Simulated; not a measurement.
# Ti4Li4O12, PBE +U: a self-consistent calculation at fixed positions

Program: an electronic-structure code (development build), plane waves with its own PAW datasets. The cell is a known structure type with other elements put in, at an estimated volume. It was generated, and needn't be a real material.

## Input

Lengths are in Å, energies in eV and positions fractional. Keys for the starting density, mixing and convergence are left out.

```yaml
crystal:
  lattice:
    - [5.50716161, 0.0, 0.0]
    - [1.37678991, -4.56903107, 0.0]
    - [0.0, 0.0, -6.72061213]
  atoms:
    - { symbol: Ti, position: [0.0, 0.0, 0.0], spin: 1.0 }
    - { symbol: Ti, position: [0.5, 0.0, 0.0], spin: -1.0 }
    - { symbol: Ti, position: [0.0, 0.0, 0.5], spin: 0.0 }
    - { symbol: Ti, position: [0.5, 0.0, 0.5], spin: -1.0 }
    - { symbol: Li, position: [0.127, 0.492, 0.75], spin: 0.6 }
    - { symbol: Li, position: [0.627, 0.492, 0.75], spin: 0.6 }
    - { symbol: Li, position: [0.373, 0.508, 0.25], spin: 0.6 }
    - { symbol: Li, position: [0.873, 0.508, 0.25], spin: 0.6 }
    - { symbol: O, position: [0.4638, 0.1448, 0.75], spin: 0.6 }
    - { symbol: O, position: [0.9638, 0.1448, 0.75], spin: 0.6 }
    - { symbol: O, position: [0.0362, 0.8552, 0.25], spin: 0.6 }
    - { symbol: O, position: [0.5362, 0.8552, 0.25], spin: 0.6 }
    - { symbol: O, position: [0.31365, 0.7454, 0.9424], spin: 0.6 }
    - { symbol: O, position: [0.81365, 0.7454, 0.9424], spin: 0.6 }
    - { symbol: O, position: [0.18635, 0.2546, 0.4424], spin: 0.6 }
    - { symbol: O, position: [0.68635, 0.2546, 0.4424], spin: 0.6 }
    - { symbol: O, position: [0.18635, 0.2546, 0.0576], spin: 0.6 }
    - { symbol: O, position: [0.68635, 0.2546, 0.0576], spin: 0.6 }
    - { symbol: O, position: [0.31365, 0.7454, 0.5576], spin: 0.6 }
    - { symbol: O, position: [0.81365, 0.7454, 0.5576], spin: 0.6 }
kpoints:
  mp_grid: { grid: [4, 4, 3], shift: [0.5, 0.0, 0.5] }
magnetization:
  spin_polarized: true
scf:
  occupations: { method: fermi_dirac }
hamiltonian:
  pseudopotentials: { kind: paw }
  xc: pbe
  hubbard:
    projectors: all-electron-ortho-atomic
    sites: [{ species: Ti, l: d, u_eff: 2.33 }]
basis:
  ecutwfc: 420
```

## Result

- Free energy: -17627.8549 eV per cell, -881.3927 eV per atom (its zero depends on the PAW datasets)
- Valence electrons: 132
- Spin: collinear
- Total spin moment of the cell: about 3.7 μB

Electrons near each atom are the smooth valence density's integral over a sphere (radii in Å: Ti 1.40, Li 1.40, O 0.95). The spheres may overlap, only waves up to 11 Å⁻¹ are summed, and the values aren't ionic charges. The spin moments are the program's own, from other spheres that don't overlap.

| Atom | Electrons | Spin moment, μB |
|---|---|---|
| Ti 1 | 13.51 | -0.03 |
| Ti 2 | 13.51 | -0.03 |
| Ti 3 | 13.51 | -0.03 |
| Ti 4 | 13.51 | -0.03 |
| Li 5 | 3.19 | 0.00 |
| Li 6 | 3.19 | 0.00 |
| Li 7 | 3.19 | 0.00 |
| Li 8 | 3.19 | 0.00 |
| O 9 | 5.82 | 0.28 |
| O 10 | 5.82 | 0.28 |
| O 11 | 5.82 | 0.28 |
| O 12 | 5.82 | 0.28 |
| O 13 | 5.76 | 0.28 |
| O 14 | 5.76 | 0.28 |
| O 15 | 5.76 | 0.28 |
| O 16 | 5.76 | 0.28 |
| O 17 | 5.76 | 0.28 |
| O 18 | 5.76 | 0.28 |
| O 19 | 5.76 | 0.28 |
| O 20 | 5.76 | 0.28 |

Long-wave Fourier components of the smooth valence density, as its integral over the cell times exp(-iG·r), in electrons:

| h k l | d, Å | Re | Im |
|---|---|---|---|
| 0 1 0 | 4.569 | 39.7 | 0.00 |
| 0 1 1 | 3.779 | 2.12 | 0.00 |
| 0 1 -1 | 3.779 | -2.12 | 0.00 |
| 0 0 2 | 3.360 | 32.9 | 0.00 |
| 0 1 2 | 2.707 | 22.6 | 0.00 |
| 0 1 -2 | 2.707 | 22.6 | 0.00 |
| 2 0 0 | 2.636 | 17.5 | 0.00 |
| 2 1 0 | 2.636 | 17.5 | 0.00 |
| 2 0 1 | 2.454 | -7.92 | 0.00 |
| 2 0 -1 | 2.454 | 7.92 | 0.00 |
| 2 1 1 | 2.454 | 7.92 | 0.00 |
| 2 1 -1 | 2.454 | -7.92 | 0.00 |
| 0 2 0 | 2.284 | -3.01 | 0.00 |
| 0 2 1 | 2.163 | 13.0 | 0.00 |

This state isn't known to be the ground state.
